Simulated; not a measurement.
# P4Nb4Fe4, a composed functional: a self-consistent calculation at fixed positions

Program: an electronic-structure code (development build), plane waves with its own PAW datasets. The cell is a known structure type with other elements put in, at an estimated volume. It was generated, and needn't be a real material.

## Input

Lengths are in Å, energies in eV and positions fractional. Keys for the starting density, mixing and convergence are left out.

```yaml
crystal:
  lattice:
    - [6.6035973, 0.0, 0.0]
    - [0.0, 3.42411609, 0.0]
    - [0.0, 0.0, 7.99497422]
  atoms:
    - { symbol: P, position: [0.2622, 0.25, 0.6426] }
    - { symbol: P, position: [0.2378, 0.75, 0.1426] }
    - { symbol: P, position: [0.7622, 0.25, 0.8574] }
    - { symbol: P, position: [0.7378, 0.75, 0.3574] }
    - { symbol: Nb, position: [0.13994, 0.25, 0.93965] }
    - { symbol: Nb, position: [0.36006, 0.75, 0.43965] }
    - { symbol: Nb, position: [0.63994, 0.25, 0.56035] }
    - { symbol: Nb, position: [0.86006, 0.75, 0.06035] }
    - { symbol: Fe, position: [0.0332, 0.25, 0.33141] }
    - { symbol: Fe, position: [0.4668, 0.75, 0.83141] }
    - { symbol: Fe, position: [0.5332, 0.25, 0.16859] }
    - { symbol: Fe, position: [0.9668, 0.75, 0.66859] }
kpoints:
  mp_grid: { grid: [3, 5, 3], shift: [0.5, 0.5, 0.0] }
magnetization:
  spin_polarized: false
scf:
  occupations: { method: fermi_dirac }
  lower_state_search: "off"
hamiltonian:
  pseudopotentials: { kind: paw }
  xc: { exchange: b88, correlation: lyp }
basis:
  ecutwfc: 420
```

## Result

- Free energy: -39251.8725 eV per cell, -3270.9894 eV per atom (its zero depends on the PAW datasets)
- Energy extrapolated to zero smearing: -39251.5322 eV per cell
- Valence electrons: 136
- k-points at the start of the run: 12
- Spin: not polarised

Electrons near each atom are the smooth valence density's integral over a sphere (radii in Å: P 1.39, Nb 1.40, Fe 1.40). The spheres may overlap, only waves up to 11 Å⁻¹ are summed, and the values aren't ionic charges.

| Atom | Electrons |
|---|---|
| P 1 | 5.02 |
| P 2 | 5.02 |
| P 3 | 5.02 |
| P 4 | 5.02 |
| Nb 5 | 11.70 |
| Nb 6 | 11.70 |
| Nb 7 | 11.70 |
| Nb 8 | 11.70 |
| Fe 9 | 15.48 |
| Fe 10 | 15.48 |
| Fe 11 | 15.48 |
| Fe 12 | 15.48 |

Long-wave Fourier components of the smooth valence density, as its integral over the cell times exp(-iG·r), in electrons:

| h k l | d, Å | Re | Im |
|---|---|---|---|
| 1 0 1 | 5.091 | -2.17 | 0.00 |
| 1 0 -1 | 5.091 | -2.17 | 0.00 |
| 0 0 2 | 3.998 | -4.06 | 0.00 |
| 1 0 2 | 3.420 | 16.2 | 0.00 |
| 1 0 -2 | 3.420 | -16.2 | 0.00 |
| 2 0 0 | 3.302 | 30.0 | 0.00 |
| 0 1 1 | 3.148 | -24.3 | 0.00 |
| 0 1 -1 | 3.148 | 24.3 | 0.00 |
| 2 0 1 | 3.052 | -7.21 | 0.00 |
| 2 0 -1 | 3.052 | 7.21 | 0.00 |
| 1 1 1 | 2.841 | -9.82 | 0.00 |
| 1 1 -1 | 2.841 | -9.82 | 0.00 |
| 1 -1 1 | 2.841 | 9.82 | 0.00 |
| 1 -1 -1 | 2.841 | 9.82 | 0.00 |

This state isn't known to be the ground state.
